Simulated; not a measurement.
# AsGe, PBE: a self-consistent calculation at fixed positions

Program: an electronic-structure code (development build), plane waves with its own PAW datasets. The cell is a slab in vacuum. It was generated, and needn't be a real material.

## Input

Lengths are in Å, energies in eV and positions fractional. Keys for the starting density, mixing and convergence are left out.

```yaml
crystal:
  lattice:
    - [3.701819, 0.0, 0.0]
    - [0.039324, 3.697055, 0.0]
    - [0.0, 0.0, 15.51492481]
  atoms:
    - { symbol: As, position: [0.234092, 0.761824, 0.48042369] }
    - { symbol: Ge, position: [0.71951, 0.217416, 0.51957631] }
kpoints:
  mp_grid: { grid: [5, 5, 1], shift: [0.5, 0.5, 0.0] }
magnetization:
  spin_polarized: false
scf:
  occupations: { method: fermi_dirac }
hamiltonian:
  pseudopotentials: { kind: paw }
  xc: pbe
basis:
  ecutwfc: 420
```

## Result

- Free energy: -9150.0739 eV per cell, -4575.0370 eV per atom (its zero depends on the PAW datasets)
- Energy extrapolated to zero smearing: -9150.0630 eV per cell
- Valence electrons: 29
- k-points at the start of the run: 13
- Spin: not polarised

Electrons near each atom are the smooth valence density's integral over a sphere (radii in Å: As 1.40, Ge 1.40). The spheres may overlap, only waves up to 11 Å⁻¹ are summed, and the values aren't ionic charges.

| Atom | Electrons |
|---|---|
| As 1 | 13.90 |
| Ge 2 | 12.65 |

Long-wave Fourier components of the smooth valence density, as its integral over the cell times exp(-iG·r), in electrons:

| h k l | d, Å | Re | Im |
|---|---|---|---|
| 0 0 1 | 15.515 | -28.2 | -0.14 |
| 0 0 2 | 7.758 | 26.1 | 0.24 |
| 0 0 3 | 5.172 | -23.2 | -0.28 |
| 0 0 4 | 3.879 | 19.8 | 0.26 |
| 1 0 0 | 3.702 | -0.90 | -0.88 |
| 0 1 0 | 3.697 | 3.03 | 0.91 |
| 1 0 1 | 3.601 | -1.73 | 0.45 |
| 1 0 -1 | 3.601 | 3.50 | 1.20 |
| 0 1 1 | 3.596 | -0.35 | -0.72 |
| 0 1 -1 | 3.596 | -5.57 | -1.01 |
| 1 0 2 | 3.341 | 4.16 | 0.03 |
| 1 0 -2 | 3.341 | -5.84 | -1.42 |
| 0 1 2 | 3.337 | -2.20 | 0.44 |
| 0 1 -2 | 3.337 | 7.79 | 1.02 |

This state isn't known to be the ground state.
